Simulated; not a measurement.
# Rb2KF6V, PBE: a self-consistent calculation at fixed positions

Program: an electronic-structure code (development build), plane waves with its own PAW datasets. The cell is strained, with displaced atoms. It was generated, and needn't be a real material.

## Input

Lengths are in Å, energies in eV and positions fractional. Keys for the starting density, mixing and convergence are left out.

```yaml
crystal:
  lattice:
    - [0.092599, 4.23698, 4.394372]
    - [4.28727, 0.044916, 4.442056]
    - [4.361731, 4.359124, -0.029545]
  atoms:
    - { symbol: Rb, position: [0.236631, 0.210333, 0.287674] }
    - { symbol: Rb, position: [0.730866, 0.786993, 0.728229] }
    - { symbol: K, position: [0.516666, 0.481532, 0.486368] }
    - { symbol: F, position: [0.781858, 0.261917, 0.21827] }
    - { symbol: F, position: [0.21425, 0.796305, 0.20179] }
    - { symbol: F, position: [0.263061, 0.723984, 0.774611] }
    - { symbol: F, position: [0.739621, 0.24333, 0.795312] }
    - { symbol: F, position: [0.222248, 0.206755, 0.788418] }
    - { symbol: F, position: [0.790326, 0.779468, 0.195064] }
    - { symbol: V, position: [0.005535, 0.981258, 0.991439] }
kpoints:
  mp_grid: { grid: [4, 4, 4], shift: [0.0, 0.0, 0.0] }
magnetization:
  spin_polarized: false
scf:
  occupations: { method: fermi_dirac }
  lower_state_search: "off"
hamiltonian:
  pseudopotentials: { kind: paw }
  xc: pbe
basis:
  ecutwfc: 420
```

## Result

- Free energy: -15844.9547 eV per cell, -1584.4955 eV per atom (its zero depends on the PAW datasets)
- Energy extrapolated to zero smearing: -15844.7707 eV per cell
- Valence electrons: 82
- k-points at the start of the run: 36
- Spin: not polarised

Electrons near each atom are the smooth valence density's integral over a sphere (radii in Å: Rb 1.40, K 1.40, F 0.96, V 1.40). The spheres may overlap, only waves up to 11 Å⁻¹ are summed, and the values aren't ionic charges.

| Atom | Electrons |
|---|---|
| Rb 1 | 7.46 |
| Rb 2 | 7.46 |
| K 3 | 8.15 |
| F 4 | 6.72 |
| F 5 | 6.76 |
| F 6 | 6.71 |
| F 7 | 6.72 |
| F 8 | 6.72 |
| F 9 | 6.74 |
| V 10 | 13.08 |

Long-wave Fourier components of the smooth valence density, as its integral over the cell times exp(-iG·r), in electrons:

| h k l | d, Å | Re | Im |
|---|---|---|---|
| 0 0 1 | 5.085 | 11.0 | 0.42 |
| 1 1 1 | 5.040 | 7.60 | 0.90 |
| 0 1 0 | 4.965 | 10.1 | 0.15 |
| 1 0 0 | 4.894 | 7.84 | 0.29 |
| 1 1 0 | 4.432 | 18.8 | -1.41 |
| 0 1 1 | 4.276 | 16.8 | 2.40 |
| 1 0 1 | 4.273 | 18.5 | -3.67 |
| 0 1 -1 | 3.104 | 12.6 | 2.80 |
| 1 2 1 | 3.084 | 11.2 | 2.05 |
| 1 1 2 | 3.083 | 12.1 | 4.03 |
| 1 0 -1 | 3.070 | 12.1 | 3.72 |
| 2 1 1 | 3.049 | 11.8 | -2.23 |
| 1 -1 0 | 2.965 | 10.8 | -3.32 |
| 1 1 -1 | 2.675 | 6.28 | 0.99 |

This state isn't known to be the ground state.
